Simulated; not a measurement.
# O6Pb2TeRh, PBE: a self-consistent calculation at fixed positions

Program: an electronic-structure code (development build), plane waves with its own PAW datasets. The cell is a known structure type with other elements put in, then strained and with its atoms displaced. It was generated, and needn't be a real material.

## Input

Lengths are in Å, energies in eV and positions fractional. Keys for the starting density, mixing and convergence are left out.

```yaml
crystal:
  lattice:
    - [-0.123247, 3.969635, 3.857824]
    - [3.789074, -0.050413, 3.784991]
    - [3.787404, 3.895132, -0.048743]
  atoms:
    - { symbol: O, position: [0.746315, 0.185539, 0.328177] }
    - { symbol: O, position: [0.237812, 0.696504, 0.280286] }
    - { symbol: O, position: [0.265766, 0.707064, 0.731768] }
    - { symbol: O, position: [0.702539, 0.262307, 0.765938] }
    - { symbol: O, position: [0.263657, 0.257114, 0.731186] }
    - { symbol: O, position: [0.778528, 0.710173, 0.233935] }
    - { symbol: Pb, position: [0.217123, 0.265956, 0.254477] }
    - { symbol: Pb, position: [0.736835, 0.713912, 0.763989] }
    - { symbol: Te, position: [0.505008, 0.536472, 0.493909] }
    - { symbol: Rh, position: [0.991879, 0.020627, 0.004272] }
kpoints:
  mp_grid: { grid: [4, 4, 4], shift: [0.0, 0.0, 0.5] }
magnetization:
  spin_polarized: false
scf:
  occupations: { method: fermi_dirac }
  lower_state_search: "off"
hamiltonian:
  pseudopotentials: { kind: paw }
  xc: pbe
basis:
  ecutwfc: 420
```

## Result

- Free energy: -40588.6028 eV per cell, -4058.8603 eV per atom (its zero depends on the PAW datasets)
- Energy extrapolated to zero smearing: -40588.5794 eV per cell
- Valence electrons: 97
- k-points at the start of the run: 32
- Spin: not polarised

Electrons near each atom are the smooth valence density's integral over a sphere (radii in Å: O 0.95, Pb 1.40, Te 1.40, Rh 1.40). The spheres may overlap, only waves up to 11 Å⁻¹ are summed, and the values aren't ionic charges.

| Atom | Electrons |
|---|---|
| O 1 | 5.74 |
| O 2 | 5.74 |
| O 3 | 6.08 |
| O 4 | 5.80 |
| O 5 | 5.77 |
| O 6 | 5.90 |
| Pb 7 | 11.88 |
| Pb 8 | 11.88 |
| Te 9 | 16.57 |
| Rh 10 | 16.73 |

Long-wave Fourier components of the smooth valence density, as its integral over the cell times exp(-iG·r), in electrons:

| h k l | d, Å | Re | Im |
|---|---|---|---|
| 1 0 0 | 4.588 | 1.48 | 0.94 |
| 0 0 1 | 4.475 | -1.48 | -0.12 |
| 0 1 0 | 4.473 | -4.50 | 0.38 |
| 1 1 1 | 4.397 | 0.94 | 1.10 |
| 1 0 1 | 3.956 | 15.1 | -4.10 |
| 0 1 1 | 3.847 | 15.0 | -3.65 |
| 1 1 0 | 3.844 | 14.3 | -1.19 |
| 1 -1 0 | 2.803 | 23.9 | 5.29 |
| 2 1 1 | 2.764 | 23.2 | -0.66 |
| 1 0 -1 | 2.763 | 23.6 | 6.57 |
| 0 1 -1 | 2.749 | 21.9 | 0.17 |
| 1 1 2 | 2.715 | 23.6 | 0.30 |
| 1 2 1 | 2.678 | 21.6 | -5.85 |
| 2 0 1 | 2.405 | 3.37 | 0.41 |

This state isn't known to be the ground state.
